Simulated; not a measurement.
# Ba2O6TbSb, a composed functional: a self-consistent calculation at fixed positions

Program: an electronic-structure code (development build), plane waves with its own PAW datasets. The cell is strained, with displaced atoms. It was generated, and needn't be a real material.

## Input

Lengths are in Å, energies in eV and positions fractional. Keys for the starting density, mixing and convergence are left out.

```yaml
crystal:
  lattice:
    - [0.102237, 4.291032, 4.218019]
    - [4.281825, -0.043869, 4.364124]
    - [4.172305, 4.327617, 0.065652]
  atoms:
    - { symbol: Ba, position: [0.242155, 0.260967, 0.252079] }
    - { symbol: Ba, position: [0.816092, 0.704354, 0.746754] }
    - { symbol: O, position: [0.769876, 0.240577, 0.204823] }
    - { symbol: O, position: [0.235272, 0.751084, 0.27748] }
    - { symbol: O, position: [0.272136, 0.748627, 0.71828] }
    - { symbol: O, position: [0.769203, 0.244155, 0.770485] }
    - { symbol: O, position: [0.227138, 0.241304, 0.751649] }
    - { symbol: O, position: [0.781784, 0.72435, 0.257699] }
    - { symbol: Tb, position: [0.543214, 0.507517, 0.447104], spin: 6.0 }
    - { symbol: Sb, position: [0.971033, 0.000156, 0.977997] }
kpoints:
  mp_grid: { grid: [4, 4, 4], shift: [0.0, 0.5, 0.5] }
magnetization:
  spin_polarized: true
scf:
  occupations: { method: gaussian, width: 0.0104 }
hamiltonian:
  pseudopotentials: { kind: paw }
  xc: { exchange: slater, correlation: pbe }
basis:
  ecutwfc: 420
```

## Result

- Free energy: -30662.2352 eV per cell, -3066.2235 eV per atom (its zero depends on the PAW datasets)
- Energy extrapolated to zero smearing: -30662.2342 eV per cell
- Valence electrons: 90
- k-points at the start of the run: 32
- Spin: collinear
- Total spin moment of the cell: about 6.0 μB

Electrons near each atom are the smooth valence density's integral over a sphere (radii in Å: Ba 1.40, O 0.95, Tb 1.40, Sb 1.40). The spheres may overlap, only waves up to 11 Å⁻¹ are summed, and the values aren't ionic charges. The spin moments are the program's own, from other spheres that don't overlap.

| Atom | Electrons | Spin moment, μB |
|---|---|---|
| Ba 1 | 7.33 | 0.00 |
| Ba 2 | 7.38 | 0.00 |
| O 3 | 5.67 | 0.01 |
| O 4 | 5.55 | 0.01 |
| O 5 | 5.58 | 0.00 |
| O 6 | 5.74 | 0.00 |
| O 7 | 5.54 | 0.00 |
| O 8 | 5.71 | 0.00 |
| Tb 9 | 17.37 | 5.79 |
| Sb 10 | 13.94 | -0.02 |

Long-wave Fourier components of the smooth valence density, as its integral over the cell times exp(-iG·r), in electrons:

| h k l | d, Å | Re | Im |
|---|---|---|---|
| 0 1 0 | 5.028 | -5.87 | 0.41 |
| 1 1 1 | 4.961 | -1.57 | 3.39 |
| 0 0 1 | 4.854 | -3.01 | -3.11 |
| 1 0 0 | 4.800 | 2.64 | 5.37 |
| 1 0 1 | 4.331 | 24.4 | 8.63 |
| 1 1 0 | 4.254 | 23.8 | -3.57 |
| 0 1 1 | 4.172 | 24.4 | 0.81 |
| 0 1 -1 | 3.063 | 17.5 | -9.47 |
| 1 2 1 | 3.056 | 18.2 | -1.62 |
| 2 1 1 | 3.007 | 16.8 | 0.96 |
| 1 -1 0 | 3.006 | 16.7 | -2.25 |
| 1 1 2 | 3.003 | 17.5 | 6.83 |
| 1 0 -1 | 2.906 | 15.6 | -2.79 |
| 1 -1 1 | 2.625 | -3.92 | 1.21 |

This state isn't known to be the ground state. An open f shell has many self-consistent states, and a run often ends in a higher one.
